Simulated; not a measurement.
# I3CsMo, PBE: a self-consistent calculation at fixed positions

Program: an electronic-structure code (development build), plane waves with its own PAW datasets. The cell is a known structure type with other elements put in, at an estimated volume. It was generated, and needn't be a real material.

## Input

Lengths are in Å, energies in eV and positions fractional. Keys for the starting density, mixing and convergence are left out.

```yaml
crystal:
  lattice:
    - [4.182847, 2.414963, 3.539771]
    - [-4.182847, 2.414963, 3.539771]
    - [0.0, -4.829937, 3.539771]
  atoms:
    - { symbol: I, position: [0.50693, 0.99874, 0.50693] }
    - { symbol: I, position: [0.50693, 0.50693, 0.99874] }
    - { symbol: I, position: [0.99874, 0.50693, 0.50693] }
    - { symbol: Cs, position: [0.01, 0.01, 0.01] }
    - { symbol: Mo, position: [0.53943, 0.53943, 0.53943] }
kpoints:
  mp_grid: { grid: [3, 3, 3], shift: [0.0, 0.0, 0.0] }
magnetization:
  spin_polarized: false
scf:
  occupations: { method: fermi_dirac, width: 0.0897 }
  lower_state_search: "off"
hamiltonian:
  pseudopotentials: { kind: paw }
  xc: pbe
basis:
  ecutwfc: 420
```

## Result

- Free energy: -33166.3853 eV per cell, -6633.2771 eV per atom (its zero depends on the PAW datasets)
- Energy extrapolated to zero smearing: -33166.2201 eV per cell
- Valence electrons: 74
- k-points at the start of the run: 6
- Spin: not polarised

Electrons near each atom are the smooth valence density's integral over a sphere (radii in Å: I 1.40, Cs 1.40, Mo 1.40). The spheres may overlap, only waves up to 11 Å⁻¹ are summed, and the values aren't ionic charges.

| Atom | Electrons |
|---|---|
| I 1 | 15.10 |
| I 2 | 15.10 |
| I 3 | 15.10 |
| Cs 4 | 6.66 |
| Mo 5 | 12.32 |

Long-wave Fourier components of the smooth valence density, as its integral over the cell times exp(-iG·r), in electrons:

| h k l | d, Å | Re | Im |
|---|---|---|---|
| 0 0 1 | 5.985 | -19.6 | 3.89 |
| 0 1 0 | 5.985 | -19.6 | 3.89 |
| 1 0 0 | 5.985 | -19.6 | 3.89 |
| 1 0 1 | 4.283 | 0.87 | -5.72 |
| 1 1 0 | 4.283 | 0.87 | -5.72 |
| 0 1 1 | 4.283 | 0.87 | -5.72 |
| 0 1 -1 | 4.183 | 2.13 | 0.00 |
| 1 0 -1 | 4.183 | 2.13 | 0.00 |
| 1 -1 0 | 4.183 | 2.13 | 0.00 |
| 1 1 1 | 3.540 | 31.8 | 2.67 |
| 1 -1 1 | 3.429 | 29.0 | 1.06 |
| 1 1 -1 | 3.429 | 29.0 | 1.06 |
| 1 -1 -1 | 3.429 | 29.0 | -1.06 |
| 0 0 2 | 2.992 | 39.8 | -5.64 |

This state isn't known to be the ground state.
